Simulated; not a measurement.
# Ba2Cd2F2, CAM-B3LYP: a self-consistent calculation at fixed positions

Program: an electronic-structure code (development build), plane waves with its own PAW datasets. The cell is a known structure type with other elements put in, then strained and with its atoms displaced. It was generated, and needn't be a real material.

## Input

Lengths are in Å, energies in eV and positions fractional. Keys for the starting density, mixing and convergence are left out.

```yaml
crystal:
  lattice:
    - [4.248432, -0.065405, -0.073767]
    - [-0.065405, 4.232196, 0.053574]
    - [-0.1262, 0.091654, 7.080098]
  atoms:
    - { symbol: Ba, position: [0.265433, 0.21238, 0.168713] }
    - { symbol: Ba, position: [0.735651, 0.79386, 0.817357] }
    - { symbol: Cd, position: [0.253968, 0.195074, 0.697866] }
    - { symbol: Cd, position: [0.766915, 0.721615, 0.375064] }
    - { symbol: F, position: [0.772918, 0.258705, 0.020684] }
    - { symbol: F, position: [0.316049, 0.744789, 0.977479] }
kpoints:
  mp_grid: { grid: [3, 3, 2], shift: [0, 0, 0] }
magnetization:
  spin_polarized: false
scf:
  occupations: { method: fermi_dirac }
hamiltonian:
  pseudopotentials: { kind: paw }
  xc: cam_b3lyp
basis:
  ecutwfc: 420
```

## Result

The hybrid ran on the mesh above. Its free energy and density were then corrected to a 4×4×3 mesh, by adding the change that a BLYP run showed between the two meshes.

- Free energy: -30119.2067 eV per cell, -5019.8678 eV per atom (its zero depends on the PAW datasets)
- Valence electrons: 74
- k-points at the start of the run: 10
- Spin: not polarised

Electrons near each atom are the smooth valence density's integral over a sphere (radii in Å: Ba 1.40, Cd 1.40, F 0.96). The spheres may overlap, only waves up to 11 Å⁻¹ are summed, and the values aren't ionic charges.

| Atom | Electrons |
|---|---|
| Ba 1 | 7.51 |
| Ba 2 | 7.64 |
| Cd 3 | 18.91 |
| Cd 4 | 18.80 |
| F 5 | 6.82 |
| F 6 | 6.84 |

Long-wave Fourier components of the smooth valence density, as its integral over the cell times exp(-iG·r), in electrons:

| h k l | d, Å | Re | Im |
|---|---|---|---|
| 0 0 1 | 7.075 | 1.39 | 4.80 |
| 1 0 0 | 4.245 | -1.38 | 0.35 |
| 0 1 0 | 4.230 | 4.89 | 0.57 |
| 1 0 -1 | 3.697 | -21.2 | -3.80 |
| 0 1 1 | 3.671 | 15.1 | 0.56 |
| 0 1 -1 | 3.591 | -13.6 | -13.2 |
| 1 0 1 | 3.586 | 15.2 | -7.53 |
| 0 0 2 | 3.538 | -5.63 | 5.63 |
| 1 -1 0 | 3.042 | 21.7 | -5.71 |
| 1 1 0 | 2.952 | -22.0 | -8.11 |
| 1 -1 -1 | 2.839 | -19.7 | 4.01 |
| 1 0 -2 | 2.765 | 21.6 | 9.25 |
| 1 -1 1 | 2.753 | -19.8 | 9.35 |
| 0 1 2 | 2.747 | -31.7 | 4.22 |

This state isn't known to be the ground state.
